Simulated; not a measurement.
# Ag2Au2Rb2, PBEsol: a self-consistent calculation at fixed positions

Program: an electronic-structure code (development build), plane waves with its own PAW datasets. The cell is a known structure type with other elements put in, at an estimated volume. It was generated, and needn't be a real material.

## Input

Lengths are in Å, energies in eV and positions fractional. Keys for the starting density, mixing and convergence are left out.

```yaml
crystal:
  lattice:
    - [5.569186, 0.0, 0.0]
    - [0.0, 4.764206, 0.0]
    - [0.0, 0.0, 6.759769]
  atoms:
    - { symbol: Ag, position: [0.25, 0.0, 0.2965] }
    - { symbol: Ag, position: [0.75, 0.0, 0.7035] }
    - { symbol: Au, position: [0.0, 0.0, 0.0] }
    - { symbol: Au, position: [0.5, 0.0, 0.0] }
    - { symbol: Rb, position: [0.25, 0.5, 0.7073] }
    - { symbol: Rb, position: [0.75, 0.5, 0.2927] }
kpoints:
  mp_grid: { grid: [3, 4, 3], shift: [0.5, 0.0, 0.0] }
magnetization:
  spin_polarized: false
scf:
  occupations: { method: methfessel_paxton, width: 0.2853 }
  lower_state_search: "off"
hamiltonian:
  pseudopotentials: { kind: paw }
  xc: pbesol
basis:
  ecutwfc: 420
```

## Result

- Free energy: -47490.8344 eV per cell, -7915.1391 eV per atom (its zero depends on the PAW datasets)
- Energy extrapolated to zero smearing: -47490.8319 eV per cell
- Valence electrons: 94
- k-points at the start of the run: 12
- Spin: not polarised

Electrons near each atom are the smooth valence density's integral over a sphere (radii in Å: Ag 1.40, Au 1.40, Rb 1.40). The spheres may overlap, only waves up to 11 Å⁻¹ are summed, and the values aren't ionic charges.

| Atom | Electrons |
|---|---|
| Ag 1 | 18.22 |
| Ag 2 | 18.22 |
| Au 3 | 18.02 |
| Au 4 | 18.02 |
| Rb 5 | 7.47 |
| Rb 6 | 7.47 |

Long-wave Fourier components of the smooth valence density, as its integral over the cell times exp(-iG·r), in electrons:

| h k l | d, Å | Re | Im |
|---|---|---|---|
| 0 0 1 | 6.760 | 20.4 | 0.00 |
| 0 1 0 | 4.764 | 50.6 | 0.00 |
| 1 0 1 | 4.298 | -18.0 | 0.00 |
| 1 0 -1 | 4.298 | 18.0 | 0.00 |
| 0 1 1 | 3.894 | 22.6 | 0.00 |
| 0 1 -1 | 3.894 | 22.6 | 0.00 |
| 0 0 2 | 3.380 | -5.23 | 0.00 |
| 1 1 1 | 3.191 | -33.8 | 0.00 |
| 1 1 -1 | 3.191 | 33.8 | 0.00 |
| 1 -1 1 | 3.191 | -33.8 | 0.00 |
| 1 -1 -1 | 3.191 | 33.8 | 0.00 |
| 1 0 2 | 2.889 | 9.38 | 0.00 |
| 1 0 -2 | 2.889 | -9.38 | 0.00 |
| 2 0 0 | 2.785 | -9.54 | 0.00 |

This state isn't known to be the ground state.
